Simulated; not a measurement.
# C3Mo2Ho2, a composed functional: a self-consistent calculation at fixed positions

Program: an electronic-structure code (development build), plane waves with its own PAW datasets. The cell is a slab in vacuum. It was generated, and needn't be a real material.

## Input

Lengths are in Å, energies in eV and positions fractional. Keys for the starting density, mixing and convergence are left out.

```yaml
crystal:
  lattice:
    - [3.305583, 0.0, 0.0]
    - [-1.621488, 5.771553, 0.0]
    - [0.0, 0.0, 20.52241242]
  atoms:
    - { symbol: C, position: [0.783299, 0.575664, 0.42892092] }
    - { symbol: C, position: [0.406704, 0.780572, 0.56788877] }
    - { symbol: C, position: [0.080357, 0.17682, 0.49593773] }
    - { symbol: Mo, position: [0.163874, 0.363295, 0.41418133] }
    - { symbol: Mo, position: [0.994779, 0.994012, 0.58581867] }
    - { symbol: Ho, position: [0.438937, 0.903552, 0.44942502] }
    - { symbol: Ho, position: [0.733361, 0.449672, 0.54270215] }
kpoints:
  mp_grid: { grid: [6, 3, 1], shift: [0.5, 0.0, 0.0] }
magnetization:
  spin_polarized: false
scf:
  occupations: { method: fermi_dirac }
  lower_state_search: standard
hamiltonian:
  pseudopotentials: { kind: paw }
  xc: { exchange: r2scan, correlation: pbe }
efield:
  axis: 3
  dipole_correction: true
basis:
  ecutwfc: 500
```

## Result

- Free energy: -33338.7501 eV per cell, -4762.6786 eV per atom (its zero depends on the PAW datasets)
- Energy extrapolated to zero smearing: -33338.3682 eV per cell
- Valence electrons: 82
- k-points at the start of the run: 9
- Spin: not polarised

Electrons near each atom are the smooth valence density's integral over a sphere (radii in Å: C 1.06, Mo 1.40, Ho 1.40). The spheres may overlap, only waves up to 11 Å⁻¹ are summed, and the values aren't ionic charges.

| Atom | Electrons |
|---|---|
| C 1 | 3.82 |
| C 2 | 3.75 |
| C 3 | 3.93 |
| Mo 4 | 12.88 |
| Mo 5 | 12.71 |
| Ho 6 | 19.00 |
| Ho 7 | 19.02 |

Long-wave Fourier components of the smooth valence density, as the integral over the cell of the density times exp(-iG·r), in electrons:

| h k l | d, Å | Re | Im |
|---|---|---|---|
| 0 0 1 | 20.522 | -74.5 | -1.16 |
| 0 0 2 | 10.261 | 54.6 | 1.94 |
| 0 0 3 | 6.841 | -28.6 | -2.12 |
| 0 1 0 | 5.772 | 0.77 | -1.76 |
| 0 1 1 | 5.556 | -1.13 | 3.47 |
| 0 1 -1 | 5.556 | 0.51 | -0.83 |
| 0 0 4 | 5.131 | 3.73 | 1.65 |
| 0 1 2 | 5.030 | -0.34 | -2.15 |
| 0 1 -2 | 5.030 | -1.40 | 1.55 |
| 0 1 3 | 4.411 | 3.63 | -2.67 |
| 0 1 -3 | 4.411 | 0.86 | 1.52 |
| 0 0 5 | 4.104 | 14.8 | -0.65 |
| 0 1 4 | 3.835 | -7.86 | 9.73 |
| 0 1 -4 | 3.835 | 1.31 | -8.38 |

This state isn't known to be the ground state. Spin polarisation was switched off, and a magnetic state may lie much lower.
